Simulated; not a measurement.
# Os2LaGe2, a composed functional: a self-consistent calculation at fixed positions

Program: an electronic-structure code (development build), plane waves with its own PAW datasets. The cell is a known structure type with other elements put in, then strained and with its atoms displaced. It was generated, and needn't be a real material.

## Input

Lengths are in Å, energies in eV and positions fractional. Keys for the starting density, mixing and convergence are left out.

```yaml
crystal:
  lattice:
    - [0.007504, 4.303859, -0.006098]
    - [4.312081, 0.007504, 0.017531]
    - [2.139423, 2.162767, -4.996535]
  atoms:
    - { symbol: Os, position: [0.781491, 0.264611, 0.490819] }
    - { symbol: Os, position: [0.224052, 0.731053, 0.518176] }
    - { symbol: La, position: [0.054417, 0.009152, 0.005756] }
    - { symbol: Ge, position: [0.411563, 0.391666, 0.232964] }
    - { symbol: Ge, position: [0.585482, 0.621367, 0.742247] }
kpoints:
  mp_grid: { grid: [5, 5, 4], shift: [0.5, 0.0, 0.0] }
magnetization:
  spin_polarized: false
scf:
  occupations: { method: fermi_dirac, width: 0.0192 }
  lower_state_search: "off"
hamiltonian:
  pseudopotentials: { kind: paw }
  xc: { exchange: r2scan, correlation: pbesol }
basis:
  ecutwfc: 500
```

## Result

- Free energy: -37713.9581 eV per cell, -7542.7916 eV per atom (its zero depends on the PAW datasets)
- Energy extrapolated to zero smearing: -37713.9569 eV per cell
- Valence electrons: 71
- k-points at the start of the run: 51
- Spin: not polarised

Electrons near each atom are the smooth valence density's integral over a sphere (radii in Å: Os 1.40, La 1.40, Ge 1.40). The spheres may overlap, only waves up to 11 Å⁻¹ are summed, and the values aren't ionic charges.

| Atom | Electrons |
|---|---|
| Os 1 | 15.01 |
| Os 2 | 15.03 |
| La 3 | 8.26 |
| Ge 4 | 13.45 |
| Ge 5 | 13.69 |

Long-wave Fourier components of the smooth valence density, as its integral over the cell times exp(-iG·r), in electrons:

| h k l | d, Å | Re | Im |
|---|---|---|---|
| 0 0 1 | 5.002 | -17.9 | 0.53 |
| 0 1 0 | 3.972 | -13.2 | 0.30 |
| 1 0 1 | 3.958 | -8.70 | -3.15 |
| 1 0 0 | 3.949 | -9.26 | -2.25 |
| 0 1 1 | 3.948 | -8.83 | -1.12 |
| 1 1 1 | 3.051 | 4.30 | -0.28 |
| 1 -1 0 | 3.041 | 4.63 | 0.40 |
| 0 1 -1 | 2.648 | 17.5 | -1.30 |
| 1 0 2 | 2.640 | 17.5 | 1.16 |
| 1 0 -1 | 2.632 | 7.59 | -1.56 |
| 0 1 2 | 2.628 | 16.7 | 1.01 |
| 1 1 0 | 2.609 | 23.0 | -1.41 |
| 1 -1 1 | 2.607 | 15.8 | -2.20 |
| 1 1 2 | 2.601 | 13.8 | -2.82 |

This state isn't known to be the ground state.
